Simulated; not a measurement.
# Nd2Al2O8, r2SCAN: a self-consistent calculation at fixed positions

Program: an electronic-structure code (development build), plane waves with its own PAW datasets. The cell is a known structure type with other elements put in, at an estimated volume. It was generated, and needn't be a real material.

## Input

Lengths are in Å, energies in eV and positions fractional. Keys for the starting density, mixing and convergence are left out.

```yaml
crystal:
  lattice:
    - [-3.69731, 3.69731, 3.243343]
    - [3.69731, -3.69731, 3.243343]
    - [3.69731, 3.69731, -3.243343]
  atoms:
    - { symbol: Nd, position: [0.0, 0.0, 0.0] }
    - { symbol: Nd, position: [0.75, 0.25, 0.5] }
    - { symbol: Al, position: [0.5, 0.5, 0.0] }
    - { symbol: Al, position: [0.25, 0.75, 0.5] }
    - { symbol: O, position: [0.54, 0.35, 0.19] }
    - { symbol: O, position: [0.1, 0.41, 0.31] }
    - { symbol: O, position: [0.16, 0.35, 0.81] }
    - { symbol: O, position: [0.1, 0.79, 0.69] }
    - { symbol: O, position: [0.21, 0.9, 0.31] }
    - { symbol: O, position: [0.65, 0.46, 0.81] }
    - { symbol: O, position: [0.59, 0.9, 0.69] }
    - { symbol: O, position: [0.65, 0.84, 0.19] }
kpoints:
  mp_grid: { grid: [4, 4, 4], shift: [0.0, 0.0, 0.0] }
magnetization:
  spin_polarized: false
scf:
  occupations: { method: gaussian, width: 0.0176 }
  lower_state_search: standard
hamiltonian:
  pseudopotentials: { kind: paw }
  xc: r2scan
basis:
  ecutwfc: 500
```

## Result

- Free energy: -20324.0476 eV per cell, -1693.6706 eV per atom (its zero depends on the PAW datasets)
- Energy extrapolated to zero smearing: -20324.0459 eV per cell
- Valence electrons: 82
- k-points at the start of the run: 13
- Spin: not polarised

Electrons near each atom are the smooth valence density's integral over a sphere (radii in Å: Nd 1.40, Al 1.40, O 0.95). The spheres may overlap, only waves up to 11 Å⁻¹ are summed, and the values aren't ionic charges.

| Atom | Electrons |
|---|---|
| Nd 1 | 11.25 |
| Nd 2 | 11.25 |
| Al 3 | 5.09 |
| Al 4 | 5.09 |
| O 5 | 5.66 |
| O 6 | 5.66 |
| O 7 | 5.66 |
| O 8 | 5.66 |
| O 9 | 5.66 |
| O 10 | 5.66 |
| O 11 | 5.66 |
| O 12 | 5.66 |

Long-wave Fourier components of the smooth valence density, as its integral over the cell times exp(-iG·r), in electrons:

| h k l | d, Å | Re | Im |
|---|---|---|---|
| 0 1 0 | 4.876 | 5.16 | -5.16 |
| 0 1 -1 | 4.876 | 5.16 | 5.16 |
| 1 0 0 | 4.876 | 5.16 | 5.16 |
| 1 0 -1 | 4.876 | 5.16 | -5.16 |
| 1 -1 1 | 3.697 | 22.9 | 0.00 |
| 1 -1 -1 | 3.697 | 22.9 | 0.00 |
| 0 1 1 | 2.946 | -0.20 | -0.20 |
| 0 1 -2 | 2.946 | -0.20 | 0.20 |
| 1 0 1 | 2.946 | -0.20 | 0.20 |
| 1 0 -2 | 2.946 | -0.20 | -0.20 |
| 1 -2 0 | 2.946 | -0.20 | 0.20 |
| 1 -2 1 | 2.946 | -0.20 | -0.20 |
| 2 -1 0 | 2.946 | -0.20 | 0.20 |
| 2 -1 -1 | 2.946 | -0.20 | -0.20 |

This state isn't known to be the ground state.
